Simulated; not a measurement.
# Os2Si2La, a composed functional: a self-consistent calculation at fixed positions

Program: an electronic-structure code (development build), plane waves with its own PAW datasets. The cell matches entry 1538243 of the Crystallography Open Database, at 0.999 times its volume per atom.

## Input

Lengths are in Å, energies in eV and positions fractional. Keys for the starting density, mixing and convergence are left out.

```yaml
crystal:
  lattice:
    - [0.0, 4.198278, 0.0]
    - [4.198278, 0.0, 0.0]
    - [2.099139, 2.099139, -5.028986]
  atoms:
    - { symbol: Os, position: [0.75, 0.25, 0.5] }
    - { symbol: Os, position: [0.25, 0.75, 0.5] }
    - { symbol: Si, position: [0.375, 0.375, 0.25] }
    - { symbol: Si, position: [0.625, 0.625, 0.75] }
    - { symbol: La, position: [0.0, 0.0, 0.0] }
kpoints:
  mp_grid: { grid: [5, 5, 4], shift: [0.0, 0.0, 0.0] }
magnetization:
  spin_polarized: false
scf:
  occupations: { method: fermi_dirac, width: 0.1275 }
  lower_state_search: "off"
hamiltonian:
  pseudopotentials: { kind: paw }
  xc: { exchange: rpw86, correlation: pbe }
basis:
  ecutwfc: 420
```

## Result

- Free energy: -30525.6270 eV per cell, -6105.1254 eV per atom (its zero depends on the PAW datasets)
- Energy extrapolated to zero smearing: -30525.5462 eV per cell
- Valence electrons: 51
- k-points at the start of the run: 33
- Spin: not polarised

Electrons near each atom are the smooth valence density's integral over a sphere (radii in Å: Os 1.40, Si 1.40, La 1.40). The spheres may overlap, only waves up to 11 Å⁻¹ are summed, and the values aren't ionic charges.

| Atom | Electrons |
|---|---|
| Os 1 | 15.01 |
| Os 2 | 15.01 |
| Si 3 | 3.97 |
| Si 4 | 3.97 |
| La 5 | 8.28 |

Long-wave Fourier components of the smooth valence density, as its integral over the cell times exp(-iG·r), in electrons:

| h k l | d, Å | Re | Im |
|---|---|---|---|
| 0 0 1 | 5.029 | -18.6 | 0.00 |
| 0 1 0 | 3.874 | 3.10 | 0.00 |
| 0 1 1 | 3.874 | 3.10 | 0.00 |
| 1 0 0 | 3.874 | 3.10 | 0.00 |
| 1 0 1 | 3.874 | 3.10 | 0.00 |
| 1 1 1 | 2.969 | -11.9 | 0.00 |
| 1 -1 0 | 2.969 | -11.9 | 0.00 |
| 0 1 2 | 2.620 | 4.08 | 0.00 |
| 0 1 -1 | 2.620 | 4.08 | 0.00 |
| 1 0 2 | 2.620 | 4.08 | 0.00 |
| 1 0 -1 | 2.620 | 4.08 | 0.00 |
| 1 1 0 | 2.557 | 17.9 | 0.00 |
| 1 1 2 | 2.557 | 17.9 | 0.00 |
| 1 -1 1 | 2.557 | 17.9 | 0.00 |

This state isn't known to be the ground state.
